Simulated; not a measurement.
# Ca2Pd4Cr4, PBE: a self-consistent calculation at fixed positions

Program: an electronic-structure code (development build), plane waves with its own PAW datasets. The cell is a slab in vacuum. It was generated, and needn't be a real material.

## Input

Lengths are in Å, energies in eV and positions fractional. Keys for the starting density, mixing and convergence are left out.

```yaml
crystal:
  lattice:
    - [4.094017, 0.0, 0.0]
    - [0.069857, 4.02754, 0.0]
    - [0.0, 0.0, 25.27973041]
  atoms:
    - { symbol: Ca, position: [0.385174, 0.424023, 0.47943196] }
    - { symbol: Ca, position: [0.908152, 0.969288, 0.66376224] }
    - { symbol: Pd, position: [0.90773, 0.421339, 0.37978977] }
    - { symbol: Pd, position: [0.376269, 0.950097, 0.57435583] }
    - { symbol: Pd, position: [0.419354, 0.934918, 0.38006876] }
    - { symbol: Pd, position: [0.893837, 0.458869, 0.57048485] }
    - { symbol: Cr, position: [0.421962, 0.423478, 0.33623776] }
    - { symbol: Cr, position: [0.878963, 0.947861, 0.52780024] }
    - { symbol: Cr, position: [0.88326, 0.955591, 0.42180807] }
    - { symbol: Cr, position: [0.361595, 0.445528, 0.61171294] }
kpoints:
  mp_grid: { grid: [5, 5, 1], shift: [0.0, 0.0, 0.0] }
magnetization:
  spin_polarized: false
scf:
  occupations: { method: fermi_dirac }
  lower_state_search: "off"
hamiltonian:
  pseudopotentials: { kind: paw }
  xc: pbe
efield:
  axis: 3
  dipole_correction: true
basis:
  ecutwfc: 420
```

## Result

- Free energy: -45025.5975 eV per cell, -4502.5597 eV per atom (its zero depends on the PAW datasets)
- Energy extrapolated to zero smearing: -45025.3386 eV per cell
- Valence electrons: 148
- k-points at the start of the run: 13
- Spin: not polarised

Electrons near each atom are the smooth valence density's integral over a sphere (radii in Å: Ca 1.40, Pd 1.40, Cr 1.40). The spheres may overlap, only waves up to 11 Å⁻¹ are summed, and the values aren't ionic charges.

| Atom | Electrons |
|---|---|
| Ca 1 | 8.58 |
| Ca 2 | 8.47 |
| Pd 3 | 17.83 |
| Pd 4 | 17.94 |
| Pd 5 | 17.83 |
| Pd 6 | 17.95 |
| Cr 7 | 13.74 |
| Cr 8 | 13.95 |
| Cr 9 | 14.13 |
| Cr 10 | 14.20 |

Long-wave Fourier components of the smooth valence density, as its integral over the cell times exp(-iG·r), in electrons:

| h k l | d, Å | Re | Im |
|---|---|---|---|
| 0 0 1 | 25.280 | -117 | -8.66 |
| 0 0 2 | 12.640 | 44.8 | 6.57 |
| 0 0 3 | 8.427 | 22.5 | 8.26 |
| 0 0 4 | 6.320 | -51.7 | -27.1 |
| 0 0 5 | 5.056 | 42.7 | 37.5 |
| 0 0 6 | 4.213 | -18.6 | -32.5 |
| 1 0 0 | 4.093 | 0.44 | 0.22 |
| 1 0 1 | 4.041 | -2.24 | 5.28 |
| 1 0 -1 | 4.041 | -3.94 | -9.18 |
| 0 1 0 | 4.027 | 1.80 | -4.40 |
| 0 1 1 | 3.977 | -7.82 | 6.53 |
| 0 1 -1 | 3.977 | -0.36 | -2.70 |
| 1 0 2 | 3.894 | 3.62 | 0.94 |
| 1 0 -2 | 3.894 | 13.4 | 10.5 |

This state isn't known to be the ground state.
